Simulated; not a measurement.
# Y2Sb2O8, a composed functional: a self-consistent calculation at fixed positions

Program: an electronic-structure code (development build), plane waves with its own PAW datasets. The cell is disordered. It was generated, and needn't be a real material.

## Input

Lengths are in Å, energies in eV and positions fractional. Keys for the starting density, mixing and convergence are left out.

```yaml
crystal:
  lattice:
    - [5.983388, -0.367121, -0.936936]
    - [-0.854535, 4.887185, 0.353032]
    - [-0.267817, -1.623893, 5.812093]
  atoms:
    - { symbol: "Y", position: [0.253931, 0.556628, 0.140958] }
    - { symbol: "Y", position: [0.838161, 0.926137, 0.136173] }
    - { symbol: Sb, position: [0.832665, 0.491836, 0.445442] }
    - { symbol: Sb, position: [0.500226, 0.649429, 0.656192] }
    - { symbol: O, position: [0.278052, 0.202204, 0.416754] }
    - { symbol: O, position: [0.155742, 0.684039, 0.738956] }
    - { symbol: O, position: [0.448077, 0.102494, 0.166131] }
    - { symbol: O, position: [0.073434, 0.240543, 0.680515] }
    - { symbol: O, position: [0.185885, 0.023214, 0.926298] }
    - { symbol: O, position: [0.603585, 0.076027, 0.510144] }
    - { symbol: O, position: [0.283674, 0.028023, 0.657624] }
    - { symbol: O, position: [0.493869, 0.257964, 0.920811] }
kpoints:
  mp_grid: { grid: [3, 4, 3], shift: [0.0, 0.5, 0.5] }
magnetization:
  spin_polarized: false
scf:
  occupations: { method: fermi_dirac }
  lower_state_search: "off"
hamiltonian:
  pseudopotentials: { kind: paw }
  xc: { exchange: { pbe: 0.42, rpbe: 0.58 }, correlation: lyp }
basis:
  ecutwfc: 420
```

## Result

- Free energy: -25203.1084 eV per cell, -2100.2590 eV per atom (its zero depends on the PAW datasets)
- Energy extrapolated to zero smearing: -25202.9751 eV per cell
- Valence electrons: 100
- k-points at the start of the run: 18
- Spin: not polarised

Electrons near each atom are the smooth valence density's integral over a sphere (radii in Å: Y 1.40, Sb 1.40, O 0.95). The spheres may overlap, only waves up to 11 Å⁻¹ are summed, and the values aren't ionic charges.

| Atom | Electrons |
|---|---|
| Y 1 | 8.71 |
| Y 2 | 8.79 |
| Sb 3 | 13.10 |
| Sb 4 | 13.06 |
| O 5 | 5.45 |
| O 6 | 5.53 |
| O 7 | 5.41 |
| O 8 | 5.38 |
| O 9 | 5.47 |
| O 10 | 5.45 |
| O 11 | 5.36 |
| O 12 | 5.40 |

Long-wave Fourier components of the smooth valence density, as its integral over the cell times exp(-iG·r), in electrons:

| h k l | d, Å | Re | Im |
|---|---|---|---|
| 0 0 1 | 5.771 | -11.5 | 6.24 |
| 1 0 0 | 5.730 | -9.15 | -11.7 |
| 0 1 0 | 4.686 | 0.00 | -3.40 |
| 1 0 -1 | 4.639 | -9.43 | -4.84 |
| 1 -1 0 | 4.265 | 1.40 | -6.45 |
| 0 1 -1 | 4.162 | 16.3 | 2.28 |
| 1 0 1 | 3.663 | 11.3 | -12.9 |
| 1 -1 1 | 3.510 | 3.53 | 4.06 |
| 1 -1 -1 | 3.356 | 7.67 | -1.69 |
| 0 1 1 | 3.272 | 5.47 | 0.39 |
| 1 1 -1 | 3.241 | -6.57 | 9.99 |
| 1 1 0 | 3.210 | -6.75 | -4.39 |
| 0 0 2 | 2.885 | 2.26 | -13.3 |
| 2 0 0 | 2.865 | -3.97 | 3.30 |

This state isn't known to be the ground state.
